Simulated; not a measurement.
# Ta2O5Sb, a composed functional: a self-consistent calculation at fixed positions

Program: an electronic-structure code (development build), plane waves with its own PAW datasets. The cell is a crystal's, with a point defect. It was generated, and needn't be a real material.

## Input

Lengths are in Å, energies in eV and positions fractional. Keys for the starting density, mixing and convergence are left out.

```yaml
crystal:
  lattice:
    - [2.985185, 2.685443, -0.000459]
    - [2.99504, -2.696401, 0.003268]
    - [2.089404, 0.000576, -6.398229]
  atoms:
    - { symbol: Ta, position: [0.215237, 0.225288, 0.719936] }
    - { symbol: Ta, position: [0.792254, 0.777415, 0.272125] }
    - { symbol: O, position: [0.357807, 0.021396, 0.062156] }
    - { symbol: O, position: [0.983713, 0.655699, 0.931803] }
    - { symbol: O, position: [0.761069, 0.407646, 0.684046] }
    - { symbol: O, position: [0.581932, 0.230375, 0.32311] }
    - { symbol: O, position: [0.197025, 0.794718, 0.497769] }
    - { symbol: Sb, position: [0.398395, 0.418695, 0.095215] }
kpoints:
  mp_grid: { grid: [5, 5, 3], shift: [0.0, 0.5, 0.0] }
magnetization:
  spin_polarized: false
scf:
  occupations: { method: fermi_dirac }
  lower_state_search: "off"
hamiltonian:
  pseudopotentials: { kind: paw }
  xc:
    exchange: { pbe: { weight: 1.0, kappa: 1.206, mu: 0.1971 } }
    correlation: lyp
basis:
  ecutwfc: 420
```

## Result

- Free energy: -29085.8185 eV per cell, -3635.7273 eV per atom (its zero depends on the PAW datasets)
- Energy extrapolated to zero smearing: -29085.7519 eV per cell
- Valence electrons: 71
- k-points at the start of the run: 38
- Spin: not polarised

Electrons near each atom are the smooth valence density's integral over a sphere (radii in Å: Ta 1.40, O 0.95, Sb 1.40). The spheres may overlap, only waves up to 11 Å⁻¹ are summed, and the values aren't ionic charges.

| Atom | Electrons |
|---|---|
| Ta 1 | 10.85 |
| Ta 2 | 11.01 |
| O 3 | 5.95 |
| O 4 | 5.60 |
| O 5 | 5.66 |
| O 6 | 5.89 |
| O 7 | 5.53 |
| Sb 8 | 14.48 |

Long-wave Fourier components of the smooth valence density, as its integral over the cell times exp(-iG·r), in electrons:

| h k l | d, Å | Re | Im |
|---|---|---|---|
| 0 0 1 | 6.399 | 7.08 | -7.18 |
| 0 1 0 | 3.916 | -6.72 | -4.41 |
| 1 0 0 | 3.901 | -4.90 | -6.99 |
| 0 1 1 | 3.710 | 3.02 | -4.55 |
| 1 0 1 | 3.701 | 1.80 | 5.58 |
| 0 0 2 | 3.200 | -4.67 | -8.64 |
| 0 1 -1 | 3.063 | -11.9 | 0.67 |
| 1 0 -1 | 3.053 | -10.6 | -15.9 |
| 1 1 1 | 2.961 | 7.35 | 4.84 |
| 1 1 0 | 2.843 | -5.40 | 8.92 |
| 0 1 2 | 2.785 | -8.56 | 13.4 |
| 1 0 2 | 2.783 | -10.3 | -4.13 |
| 1 -1 0 | 2.691 | 6.70 | -15.2 |
| 1 1 2 | 2.554 | 3.89 | -0.04 |

This state isn't known to be the ground state.
